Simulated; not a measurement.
# O6Ba2B2Ca, PBE: a self-consistent calculation at fixed positions

Program: an electronic-structure code (development build), plane waves with its own PAW datasets. The cell is strained, with displaced atoms. It was generated, and needn't be a real material. It carries a charge of +2 e.

## Input

Lengths are in Å, energies in eV and positions fractional. Keys for the starting density, mixing and convergence are left out.

```yaml
crystal:
  lattice:
    - [0.028956, 5.38394, 0.003537]
    - [4.867788, -2.666287, -0.016787]
    - [-1.551217, 2.679874, -5.852049]
  atoms:
    - { symbol: O, position: [0.250744, 0.324699, 0.814587] }
    - { symbol: O, position: [0.706574, 0.586105, 0.187835] }
    - { symbol: Ba, position: [0.219584, 0.745388, 0.283669] }
    - { symbol: Ba, position: [0.811435, 0.289259, 0.699861] }
    - { symbol: O, position: [0.293036, 0.759612, 0.744507] }
    - { symbol: O, position: [0.268277, 0.249456, 0.266998] }
    - { symbol: O, position: [0.710479, 0.24664, 0.258491] }
    - { symbol: O, position: [0.749441, 0.763979, 0.735897] }
    - { symbol: B, position: [0.465741, 0.618064, 0.736391] }
    - { symbol: B, position: [0.529258, 0.366235, 0.224934] }
    - { symbol: Ca, position: [0.031166, 0.011704, 0.022505] }
kpoints:
  mp_grid: { grid: [4, 4, 3], shift: [0.0, 0.5, 0.0] }
magnetization:
  spin_polarized: false
scf:
  occupations: { method: methfessel_paxton, width: 0.0738 }
  lower_state_search: "off"
hamiltonian:
  pseudopotentials: { kind: paw }
  xc: pbe
total_charge: 2
basis:
  ecutwfc: 420
```

## Result

- Free energy: -17458.7159 eV per cell, -1587.1560 eV per atom (its zero depends on the PAW datasets)
- Energy extrapolated to zero smearing: -17458.7153 eV per cell
- Valence electrons: 70
- k-points at the start of the run: 24
- Spin: not polarised

Electrons near each atom are the smooth valence density's integral over a sphere (radii in Å: O 0.95, Ba 1.40, B 1.15, Ca 1.40). The spheres may overlap, only waves up to 11 Å⁻¹ are summed, and the values aren't ionic charges.

| Atom | Electrons |
|---|---|
| O 1 | 5.56 |
| O 2 | 5.93 |
| Ba 3 | 7.28 |
| Ba 4 | 7.30 |
| O 5 | 5.68 |
| O 6 | 6.04 |
| O 7 | 5.57 |
| O 8 | 5.77 |
| B 9 | 4.40 |
| B 10 | 6.73 |
| Ca 11 | 8.71 |

Long-wave Fourier components of the smooth valence density, as the integral over the cell of the density times exp(-iG·r), in electrons:

| h k l | d, Å | Re | Im |
|---|---|---|---|
| 0 0 1 | 5.859 | 7.32 | -1.28 |
| 0 1 0 | 4.720 | -3.08 | -2.66 |
| 1 0 0 | 4.566 | 2.13 | -2.02 |
| 1 -1 1 | 4.526 | -0.83 | -1.76 |
| 0 1 -1 | 4.243 | 11.0 | -1.36 |
| 1 0 1 | 4.178 | 5.04 | -0.12 |
| 1 -1 0 | 4.153 | 6.96 | -2.55 |
| 0 1 1 | 3.288 | -3.31 | -0.17 |
| 1 0 -1 | 3.212 | 3.56 | -3.01 |
| 1 -1 2 | 3.195 | 2.23 | -0.12 |
| 0 0 2 | 2.929 | -26.3 | -2.32 |
| 0 1 -2 | 2.834 | 7.06 | 0.06 |
| 1 0 2 | 2.830 | 18.9 | -1.26 |
| 1 -1 -1 | 2.824 | 19.2 | -0.98 |

This state isn't known to be the ground state.
